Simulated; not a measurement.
# Re2C2Mg, a composed functional: a self-consistent calculation at fixed positions

Program: an electronic-structure code (development build), plane waves with its own PAW datasets. The cell is a known structure type with other elements put in, then strained and with its atoms displaced. It was generated, and needn't be a real material.

## Input

Lengths are in Å, energies in eV and positions fractional. Keys for the starting density, mixing and convergence are left out.

```yaml
crystal:
  lattice:
    - [3.274942, -0.001088, 0.001291]
    - [-1.638413, 2.843375, -0.001318]
    - [0.002223, -0.001338, 5.64502]
  atoms:
    - { symbol: Re, position: [0.315356, 0.698596, 0.363884] }
    - { symbol: Re, position: [0.670131, 0.340051, 0.612875] }
    - { symbol: C, position: [0.340951, 0.661326, 0.724783] }
    - { symbol: C, position: [0.697674, 0.343466, 0.266392] }
    - { symbol: Mg, position: [0.992237, 0.01709, 0.993377] }
kpoints:
  mp_grid: { grid: [6, 6, 3], shift: [0.5, 0.0, 0.5] }
magnetization:
  spin_polarized: false
scf:
  occupations: { method: gaussian, width: 0.1881 }
  lower_state_search: "off"
hamiltonian:
  pseudopotentials: { kind: paw }
  xc:
    exchange: { pbe: { weight: 1.0, kappa: 0.544, mu: 0.1259 } }
    correlation: lyp
basis:
  ecutwfc: 420
```

## Result

- Free energy: -23813.4959 eV per cell, -4762.6992 eV per atom (its zero depends on the PAW datasets)
- Energy extrapolated to zero smearing: -23813.4812 eV per cell
- Valence electrons: 48
- k-points at the start of the run: 54
- Spin: not polarised

Electrons near each atom are the smooth valence density's integral over a sphere (radii in Å: Re 1.40, C 1.06, Mg 1.40). The spheres may overlap, only waves up to 11 Å⁻¹ are summed, and the values aren't ionic charges.

| Atom | Electrons |
|---|---|
| Re 1 | 15.35 |
| Re 2 | 15.27 |
| C 3 | 4.37 |
| C 4 | 4.57 |
| Mg 5 | 9.37 |

Long-wave Fourier components of the smooth valence density, as its integral over the cell times exp(-iG·r), in electrons:

| h k l | d, Å | Re | Im |
|---|---|---|---|
| 0 0 1 | 5.645 | -9.69 | -0.95 |
| 0 1 0 | 2.843 | -2.32 | 0.12 |
| 1 -1 0 | 2.839 | -5.20 | -0.29 |
| 1 0 0 | 2.837 | -1.96 | 0.26 |
| 0 0 2 | 2.822 | 2.70 | 0.35 |
| 0 1 -1 | 2.539 | 5.65 | -0.26 |
| 0 1 1 | 2.539 | 16.3 | -1.09 |
| 1 -1 1 | 2.537 | 16.5 | 4.81 |
| 1 0 1 | 2.535 | 5.95 | -0.26 |
| 1 -1 -1 | 2.535 | 8.60 | 0.13 |
| 1 0 -1 | 2.534 | 16.1 | 0.20 |
| 0 1 -2 | 2.003 | 14.3 | -3.28 |
| 0 1 2 | 2.002 | -0.64 | -0.24 |
| 1 -1 2 | 2.002 | 0.55 | -1.00 |

This state isn't known to be the ground state.
